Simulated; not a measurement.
# Cd6P4, a composed functional: a self-consistent calculation at fixed positions

Program: an electronic-structure code (development build), plane waves with its own PAW datasets. The cell is strained, with displaced atoms. It was generated, and needn't be a real material.

## Input

Lengths are in Å, energies in eV and positions fractional. Keys for the starting density, mixing and convergence are left out.

```yaml
crystal:
  lattice:
    - [5.753695, 0.02924, 0.131603]
    - [0.02924, 6.258677, -0.112328]
    - [0.131603, -0.112328, 5.894228]
  atoms:
    - { symbol: Cd, position: [0.976754, 0.503037, 0.498189] }
    - { symbol: Cd, position: [0.006029, 0.499114, 0.003181] }
    - { symbol: Cd, position: [0.517706, 0.007061, 0.494553] }
    - { symbol: Cd, position: [0.98171, 0.965692, 0.488329] }
    - { symbol: Cd, position: [0.543668, 0.010346, 0.020042] }
    - { symbol: Cd, position: [0.484342, 0.524643, 0.021999] }
    - { symbol: P, position: [0.254437, 0.276289, 0.242116] }
    - { symbol: P, position: [0.257405, 0.750925, 0.75604] }
    - { symbol: P, position: [0.726941, 0.774239, 0.249214] }
    - { symbol: P, position: [0.757089, 0.26984, 0.776788] }
kpoints:
  mp_grid: { grid: [3, 3, 3], shift: [0.0, 0.5, 0.5] }
magnetization:
  spin_polarized: false
scf:
  occupations: { method: gaussian, width: 0.0182 }
  lower_state_search: "off"
hamiltonian:
  pseudopotentials: { kind: paw }
  xc: { exchange: { b88: 0.12, rpw86: 0.88 }, correlation: pbesol }
basis:
  ecutwfc: 420
```

## Result

- Free energy: -52919.7215 eV per cell, -5291.9722 eV per atom (its zero depends on the PAW datasets)
- Energy extrapolated to zero smearing: -52919.7215 eV per cell
- Valence electrons: 140
- k-points at the start of the run: 14
- Spin: not polarised

Electrons near each atom are the smooth valence density's integral over a sphere (radii in Å: Cd 1.40, P 1.39). The spheres may overlap, only waves up to 11 Å⁻¹ are summed, and the values aren't ionic charges.

| Atom | Electrons |
|---|---|
| Cd 1 | 18.86 |
| Cd 2 | 18.99 |
| Cd 3 | 18.97 |
| Cd 4 | 18.88 |
| Cd 5 | 18.98 |
| Cd 6 | 19.01 |
| P 7 | 4.67 |
| P 8 | 4.53 |
| P 9 | 5.02 |
| P 10 | 4.70 |

Long-wave Fourier components of the smooth valence density, as its integral over the cell times exp(-iG·r), in electrons:

| h k l | d, Å | Re | Im |
|---|---|---|---|
| 0 1 0 | 6.255 | -0.80 | 4.89 |
| 0 0 1 | 5.887 | 0.78 | -7.13 |
| 1 0 0 | 5.749 | -0.13 | 8.80 |
| 0 1 -1 | 4.369 | -32.2 | -0.90 |
| 1 1 0 | 4.256 | -31.6 | 10.6 |
| 1 -1 0 | 4.210 | -31.9 | 6.11 |
| 1 0 1 | 4.210 | -30.1 | -0.02 |
| 0 1 1 | 4.209 | -30.9 | -3.60 |
| 1 0 -1 | 4.023 | -30.7 | -6.96 |
| 1 -1 1 | 3.523 | 1.37 | 0.23 |
| 1 1 1 | 3.463 | 3.62 | 8.47 |
| 1 1 -1 | 3.436 | -0.25 | -9.84 |
| 1 -1 -1 | 3.333 | -2.49 | 19.0 |
| 0 2 0 | 3.128 | 73.0 | 0.02 |

This state isn't known to be the ground state.
